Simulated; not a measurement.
# Hg2F2, PBE: a self-consistent calculation at fixed positions

Program: an electronic-structure code (development build), plane waves with its own PAW datasets. The cell is strained, with displaced atoms. It was generated, and needn't be a real material.

## Input

Lengths are in Å, energies in eV and positions fractional. Keys for the starting density, mixing and convergence are left out.

```yaml
crystal:
  lattice:
    - [-0.004286, 3.716474, 0.113311]
    - [3.736838, -0.004286, -0.088486]
    - [1.998038, 1.687366, -5.495325]
  atoms:
    - { symbol: Hg, position: [0.166236, 0.078961, 0.738956] }
    - { symbol: Hg, position: [0.954257, 0.849642, 0.203003] }
    - { symbol: F, position: [0.323194, 0.325716, 0.357646] }
    - { symbol: F, position: [0.675969, 0.656333, 0.707424] }
kpoints:
  mp_grid: { grid: [5, 5, 4], shift: [0.0, 0.5, 0.5] }
magnetization:
  spin_polarized: false
scf:
  occupations: { method: fermi_dirac, width: 0.0689 }
  lower_state_search: "off"
hamiltonian:
  pseudopotentials: { kind: paw }
  xc: pbe
basis:
  ecutwfc: 420
```

## Result

- Free energy: -29242.3008 eV per cell, -7310.5752 eV per atom (its zero depends on the PAW datasets)
- Energy extrapolated to zero smearing: -29242.3006 eV per cell
- Valence electrons: 54
- k-points at the start of the run: 50
- Spin: not polarised

Electrons near each atom are the smooth valence density's integral over a sphere (radii in Å: Hg 1.40, F 0.96). The spheres may overlap, only waves up to 11 Å⁻¹ are summed, and the values aren't ionic charges.

| Atom | Electrons |
|---|---|
| Hg 1 | 18.51 |
| Hg 2 | 18.46 |
| F 3 | 6.66 |
| F 4 | 6.61 |

Long-wave Fourier components of the smooth valence density, as its integral over the cell times exp(-iG·r), in electrons:

| h k l | d, Å | Re | Im |
|---|---|---|---|
| 0 0 1 | 5.495 | -1.88 | 1.95 |
| 0 1 1 | 3.587 | 13.0 | 9.17 |
| 1 0 0 | 3.583 | 15.4 | -8.18 |
| 0 1 0 | 3.485 | 14.5 | 4.33 |
| 1 0 1 | 3.453 | 12.3 | -2.44 |
| 0 0 2 | 2.748 | -26.6 | -5.64 |
| 1 0 -1 | 2.691 | 0.09 | 8.39 |
| 0 1 2 | 2.679 | -1.28 | -10.8 |
| 1 -1 0 | 2.632 | 28.4 | -13.1 |
| 1 1 1 | 2.632 | 32.1 | -0.85 |
| 0 1 -1 | 2.555 | -2.60 | 2.05 |
| 1 0 2 | 2.531 | -4.34 | -3.66 |
| 1 -1 -1 | 2.448 | -2.39 | -3.25 |
| 1 1 0 | 2.383 | -1.40 | -0.89 |

This state isn't known to be the ground state.
